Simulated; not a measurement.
# K2Mg2F6, PBE: a self-consistent calculation at fixed positions

Program: an electronic-structure code (development build), plane waves with its own PAW datasets. The cell is strained, with displaced atoms. It was generated, and needn't be a real material.

## Input

Lengths are in Å, energies in eV and positions fractional. Keys for the starting density, mixing and convergence are left out.

```yaml
crystal:
  lattice:
    - [8.180288, -0.223558, 0.262624]
    - [-0.111779, 4.068237, 0.039323]
    - [0.131312, 0.039323, 3.963705]
  atoms:
    - { symbol: K, position: [0.278546, 0.496322, 0.506177] }
    - { symbol: K, position: [0.756386, 0.473978, 0.499681] }
    - { symbol: Mg, position: [0.995605, 0.975254, 0.995427] }
    - { symbol: Mg, position: [0.503531, 0.035451, 0.04125] }
    - { symbol: F, position: [0.238048, 0.934886, 0.973874] }
    - { symbol: F, position: [0.754514, 0.949247, 0.03437] }
    - { symbol: F, position: [0.009344, 0.489349, 0.004722] }
    - { symbol: F, position: [0.477619, 0.493724, 0.995942] }
    - { symbol: F, position: [0.006968, 0.047231, 0.461899] }
    - { symbol: F, position: [0.496054, 0.997565, 0.5587] }
kpoints:
  mp_grid: { grid: [3, 5, 5], shift: [0.5, 0.5, 0.0] }
magnetization:
  spin_polarized: false
scf:
  occupations: { method: methfessel_paxton, width: 0.093 }
  lower_state_search: "off"
hamiltonian:
  pseudopotentials: { kind: paw }
  xc: pbe
basis:
  ecutwfc: 420
```

## Result

- Free energy: -11788.3198 eV per cell, -1178.8320 eV per atom (its zero depends on the PAW datasets)
- Energy extrapolated to zero smearing: -11788.3198 eV per cell
- Valence electrons: 80
- k-points at the start of the run: 38
- Spin: not polarised

Electrons near each atom are the smooth valence density's integral over a sphere (radii in Å: K 1.40, Mg 1.40, F 0.96). The spheres may overlap, only waves up to 11 Å⁻¹ are summed, and the values aren't ionic charges.

| Atom | Electrons |
|---|---|
| K 1 | 7.89 |
| K 2 | 7.85 |
| Mg 3 | 9.89 |
| Mg 4 | 9.64 |
| F 5 | 6.74 |
| F 6 | 6.74 |
| F 7 | 6.74 |
| F 8 | 6.76 |
| F 9 | 6.75 |
| F 10 | 6.76 |

Long-wave Fourier components of the smooth valence density, as its integral over the cell times exp(-iG·r), in electrons:

| h k l | d, Å | Re | Im |
|---|---|---|---|
| 1 0 0 | 8.158 | -0.27 | -1.33 |
| 2 0 0 | 4.079 | 15.8 | 3.00 |
| 0 1 0 | 4.063 | 14.3 | 0.36 |
| 0 0 1 | 3.957 | 15.7 | -1.12 |
| 1 -1 0 | 3.720 | 0.01 | 0.33 |
| 1 0 1 | 3.656 | 4.10 | -2.43 |
| 1 1 0 | 3.558 | 2.38 | 2.41 |
| 1 0 -1 | 3.471 | -1.03 | 1.22 |
| 2 -1 0 | 2.962 | 13.0 | 1.94 |
| 2 0 1 | 2.939 | 12.7 | -2.29 |
| 0 1 1 | 2.867 | 11.2 | 3.91 |
| 0 1 -1 | 2.804 | 12.7 | 6.34 |
| 2 1 0 | 2.801 | 12.8 | -8.88 |
| 2 0 -1 | 2.751 | 12.6 | -0.54 |

This state isn't known to be the ground state.
